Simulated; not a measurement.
# GdPbAu, PBE: a self-consistent calculation at fixed positions

Program: an electronic-structure code (development build), plane waves with its own PAW datasets. The cell is strained, with displaced atoms. It was generated, and needn't be a real material.

## Input

Lengths are in Å, energies in eV and positions fractional. Keys for the starting density, mixing and convergence are left out.

```yaml
crystal:
  lattice:
    - [0.008998, 3.273159, 3.323082]
    - [3.378579, -0.06539, 3.39747]
    - [3.361399, 3.330367, -0.04821]
  atoms:
    - { symbol: Gd, position: [0.527091, 0.501626, 0.505462] }
    - { symbol: Pb, position: [0.957942, 0.986905, 0.992201] }
    - { symbol: Au, position: [0.269136, 0.173144, 0.312604] }
kpoints:
  mp_grid: { grid: [5, 5, 5], shift: [0.0, 0.0, 0.0] }
magnetization:
  spin_polarized: false
scf:
  occupations: { method: fermi_dirac }
  lower_state_search: "off"
hamiltonian:
  pseudopotentials: { kind: paw }
  xc: pbe
basis:
  ecutwfc: 420
```

## Result

- Free energy: -34381.9458 eV per cell, -11460.6486 eV per atom (its zero depends on the PAW datasets)
- Energy extrapolated to zero smearing: -34381.5187 eV per cell
- Valence electrons: 51
- k-points at the start of the run: 63
- Spin: not polarised

Electrons near each atom are the smooth valence density's integral over a sphere (radii in Å: Gd 1.40, Pb 1.40, Au 1.40). The spheres may overlap, only waves up to 11 Å⁻¹ are summed, and the values aren't ionic charges.

| Atom | Electrons |
|---|---|
| Gd 1 | 15.98 |
| Pb 2 | 12.24 |
| Au 3 | 18.10 |

Long-wave Fourier components of the smooth valence density, as its integral over the cell times exp(-iG·r), in electrons:

| h k l | d, Å | Re | Im |
|---|---|---|---|
| 0 1 0 | 3.941 | 3.32 | -11.7 |
| 0 0 1 | 3.915 | -8.72 | -12.2 |
| 1 1 1 | 3.840 | -3.27 | 20.3 |
| 1 0 0 | 3.827 | -5.05 | -9.33 |
| 1 1 0 | 3.383 | 7.23 | -3.80 |
| 0 1 1 | 3.365 | 7.02 | -0.56 |
| 1 0 1 | 3.333 | 8.00 | 6.48 |
| 0 1 -1 | 2.419 | 20.1 | 7.54 |
| 1 2 1 | 2.395 | 21.5 | 4.71 |
| 1 0 -1 | 2.377 | 22.5 | 2.51 |
| 1 -1 0 | 2.371 | 21.1 | -5.46 |
| 1 1 2 | 2.365 | 21.3 | -3.40 |
| 2 1 1 | 2.332 | 20.6 | -1.09 |
| 1 2 0 | 2.062 | -8.29 | 7.98 |

This state isn't known to be the ground state.
